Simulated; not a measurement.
# S4N4C4Ca2, PBE: a self-consistent calculation at fixed positions

Program: an electronic-structure code (development build), plane waves with its own PAW datasets. The cell is strained, with displaced atoms. It was generated, and needn't be a real material.

## Input

Lengths are in Å, energies in eV and positions fractional. Keys for the starting density, mixing and convergence are left out.

```yaml
crystal:
  lattice:
    - [4.620976, 3.120461, -0.002506]
    - [4.60529, -3.096977, 0.014495]
    - [0.098261, 0.021104, -7.600041]
  atoms:
    - { symbol: S, position: [0.735943, 0.856588, 0.3269] }
    - { symbol: S, position: [0.144752, 0.260309, 0.174825] }
    - { symbol: S, position: [0.263345, 0.140935, 0.675124] }
    - { symbol: S, position: [0.851272, 0.741131, 0.823222] }
    - { symbol: "N", position: [0.774387, 0.333703, 0.551411] }
    - { symbol: "N", position: [0.655707, 0.235045, 0.946902] }
    - { symbol: "N", position: [0.229277, 0.659249, 0.455391] }
    - { symbol: "N", position: [0.345943, 0.775432, 0.046047] }
    - { symbol: C, position: [0.977597, 0.254629, 0.603534] }
    - { symbol: C, position: [0.752417, 0.017099, 0.895072] }
    - { symbol: C, position: [0.023666, 0.744169, 0.395362] }
    - { symbol: C, position: [0.258277, 0.980541, 0.10544] }
    - { symbol: Ca, position: [0.590585, 0.41133, 0.251726] }
    - { symbol: Ca, position: [0.405217, 0.598602, 0.753109] }
kpoints:
  mp_grid: { grid: [4, 4, 3], shift: [0.5, 0.5, 0.0] }
magnetization:
  spin_polarized: false
scf:
  occupations: { method: fermi_dirac }
  lower_state_search: "off"
hamiltonian:
  pseudopotentials: { kind: paw }
  xc: pbe
basis:
  ecutwfc: 420
```

## Result

- Free energy: -9786.0012 eV per cell, -699.0001 eV per atom (its zero depends on the PAW datasets)
- Energy extrapolated to zero smearing: -9786.0012 eV per cell
- Valence electrons: 80
- k-points at the start of the run: 24
- Spin: not polarised

Electrons near each atom are the smooth valence density's integral over a sphere (radii in Å: S 1.32, N 1.02, C 1.06, Ca 1.40). The spheres may overlap, only waves up to 11 Å⁻¹ are summed, and the values aren't ionic charges.

| Atom | Electrons |
|---|---|
| S 1 | 5.81 |
| S 2 | 5.91 |
| S 3 | 5.82 |
| S 4 | 5.94 |
| N 5 | 5.49 |
| N 6 | 5.33 |
| N 7 | 5.40 |
| N 8 | 5.44 |
| C 9 | 5.14 |
| C 10 | 4.99 |
| C 11 | 4.99 |
| C 12 | 5.13 |
| Ca 13 | 8.45 |
| Ca 14 | 8.48 |

Long-wave Fourier components of the smooth valence density, as the integral over the cell of the density times exp(-iG·r), in electrons:

| h k l | d, Å | Re | Im |
|---|---|---|---|
| 0 0 1 | 7.600 | -0.07 | 0.44 |
| 1 0 0 | 5.168 | -5.83 | -0.13 |
| 0 1 0 | 5.144 | -5.12 | 0.32 |
| 1 1 0 | 4.613 | 15.1 | -0.60 |
| 1 0 1 | 4.296 | -7.20 | 0.01 |
| 0 1 1 | 4.264 | 6.39 | 0.39 |
| 0 1 -1 | 4.256 | 8.15 | -0.09 |
| 1 0 -1 | 4.252 | -8.36 | -0.22 |
| 1 1 1 | 3.964 | -0.22 | 0.02 |
| 1 1 -1 | 3.923 | -0.08 | -0.79 |
| 0 0 2 | 3.800 | -5.73 | 0.40 |
| 1 -1 0 | 3.109 | -1.14 | 0.33 |
| 1 0 2 | 3.078 | -4.62 | -0.59 |
| 0 1 2 | 3.059 | -4.67 | -0.46 |

This state isn't known to be the ground state.
